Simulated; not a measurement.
# RbSe, r2SCAN: a self-consistent calculation at fixed positions

Program: an electronic-structure code (development build), plane waves with its own PAW datasets. The cell is a known structure type with other elements put in, at an estimated volume. It was generated, and needn't be a real material.

## Input

Lengths are in Å, energies in eV and positions fractional. Keys for the starting density, mixing and convergence are left out.

```yaml
crystal:
  lattice:
    - [0.0, 3.277118, 3.277118]
    - [3.277118, 0.0, 3.277118]
    - [3.277118, 3.277118, 0.0]
  atoms:
    - { symbol: Rb, position: [0.0, 0.0, 0.0] }
    - { symbol: Se, position: [0.5, 0.5, 0.5] }
kpoints:
  mp_grid: { grid: [5, 5, 5], shift: [0.0, 0.0, 0.0] }
magnetization:
  spin_polarized: false
scf:
  occupations: { method: fermi_dirac, width: 0.0123 }
  lower_state_search: "off"
hamiltonian:
  pseudopotentials: { kind: paw }
  xc: r2scan
basis:
  ecutwfc: 500
```

## Result

- Free energy: -8757.0150 eV per cell, -4378.5075 eV per atom (its zero depends on the PAW datasets)
- Energy extrapolated to zero smearing: -8757.0131 eV per cell
- Valence electrons: 25
- k-points at the start of the run: 10
- Spin: not polarised

Electrons near each atom are the smooth valence density's integral over a sphere (radii in Å: Rb 1.40, Se 1.40). The spheres may overlap, only waves up to 11 Å⁻¹ are summed, and the values aren't ionic charges.

| Atom | Electrons |
|---|---|
| Rb 1 | 7.45 |
| Se 2 | 14.84 |

Long-wave Fourier components of the smooth valence density, as the integral over the cell of the density times exp(-iG·r), in electrons:

| h k l | d, Å | Re | Im |
|---|---|---|---|
| 0 0 1 | 3.784 | -7.07 | 0.00 |
| 0 1 0 | 3.784 | -7.07 | 0.00 |
| 1 0 0 | 3.784 | -7.07 | 0.00 |
| 1 1 1 | 3.784 | -7.07 | 0.00 |
| 0 1 1 | 3.277 | 16.1 | 0.00 |
| 1 0 1 | 3.277 | 16.1 | 0.00 |
| 1 1 0 | 3.277 | 16.1 | 0.00 |
| 0 1 -1 | 2.317 | 11.6 | 0.00 |
| 1 0 -1 | 2.317 | 11.6 | 0.00 |
| 1 1 2 | 2.317 | 11.6 | 0.00 |
| 1 2 1 | 2.317 | 11.6 | 0.00 |
| 1 -1 0 | 2.317 | 11.6 | 0.00 |
| 2 1 1 | 2.317 | 11.6 | 0.00 |
| 1 2 2 | 1.976 | -5.86 | 0.00 |

This state isn't known to be the ground state.
